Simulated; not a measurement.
# Zr4Si2, r2SCAN0: a self-consistent calculation at fixed positions

Program: an electronic-structure code (development build), plane waves with its own PAW datasets. The cell is strained, with displaced atoms. It was generated, and needn't be a real material.

## Input

Lengths are in Å, energies in eV and positions fractional. Keys for the starting density, mixing and convergence are left out.

```yaml
crystal:
  lattice:
    - [0.105673, -0.028184, 5.104276]
    - [3.130559, -3.208841, 2.635724]
    - [3.180756, 3.364711, -2.50375]
  atoms:
    - { symbol: Zr, position: [0.621673, 0.504143, 0.800025] }
    - { symbol: Zr, position: [0.175648, 0.150521, 0.482791] }
    - { symbol: Zr, position: [0.344075, 0.483062, 0.172577] }
    - { symbol: Zr, position: [0.827126, 0.824971, 0.471255] }
    - { symbol: Si, position: [0.248687, 0.989922, 0.030223] }
    - { symbol: Si, position: [0.725552, 0.005987, 0.006616] }
kpoints:
  mp_grid: { grid: [3, 3, 2], shift: [0, 0, 0] }
magnetization:
  spin_polarized: false
scf:
  occupations: { method: cold, width: 0.0286 }
hamiltonian:
  pseudopotentials: { kind: paw }
  xc: r2scan0
basis:
  ecutwfc: 500
```

## Result

The hybrid ran on the mesh above. Its free energy and density were then corrected to a 5×4×4 mesh, by adding the change that an r2SCAN run showed between the two meshes.

- Free energy: -18058.6506 eV per cell, -3009.7751 eV per atom (its zero depends on the PAW datasets)
- Valence electrons: 56
- k-points at the start of the run: 10
- Spin: not polarised

Electrons near each atom are the smooth valence density's integral over a sphere (radii in Å: Zr 1.40, Si 1.40). The spheres may overlap, only waves up to 11 Å⁻¹ are summed, and the values aren't ionic charges.

| Atom | Electrons |
|---|---|
| Zr 1 | 10.16 |
| Zr 2 | 10.26 |
| Zr 3 | 10.28 |
| Zr 4 | 10.20 |
| Si 5 | 4.00 |
| Si 6 | 3.97 |

Long-wave Fourier components of the smooth valence density, as its integral over the cell times exp(-iG·r), in electrons:

| h k l | d, Å | Re | Im |
|---|---|---|---|
| 0 0 1 | 4.652 | -5.67 | -2.58 |
| 0 1 0 | 4.431 | -3.52 | 0.05 |
| 1 1 0 | 4.049 | 0.94 | 0.83 |
| 1 1 -1 | 4.046 | -0.18 | -1.04 |
| 1 0 0 | 3.998 | -3.21 | -1.23 |
| 1 0 -1 | 3.886 | -0.46 | 1.34 |
| 0 1 -1 | 3.270 | -8.70 | 1.08 |
| 0 1 1 | 3.151 | -9.08 | -2.39 |
| 1 0 1 | 2.571 | -13.2 | -2.28 |
| 1 1 1 | 2.554 | 13.9 | 3.22 |
| 1 1 -2 | 2.552 | -13.4 | 1.20 |
| 2 1 -1 | 2.550 | 17.2 | 0.36 |
| 1 2 -1 | 2.517 | 14.6 | 0.53 |
| 1 2 0 | 2.490 | -13.8 | -2.23 |

This state isn't known to be the ground state.
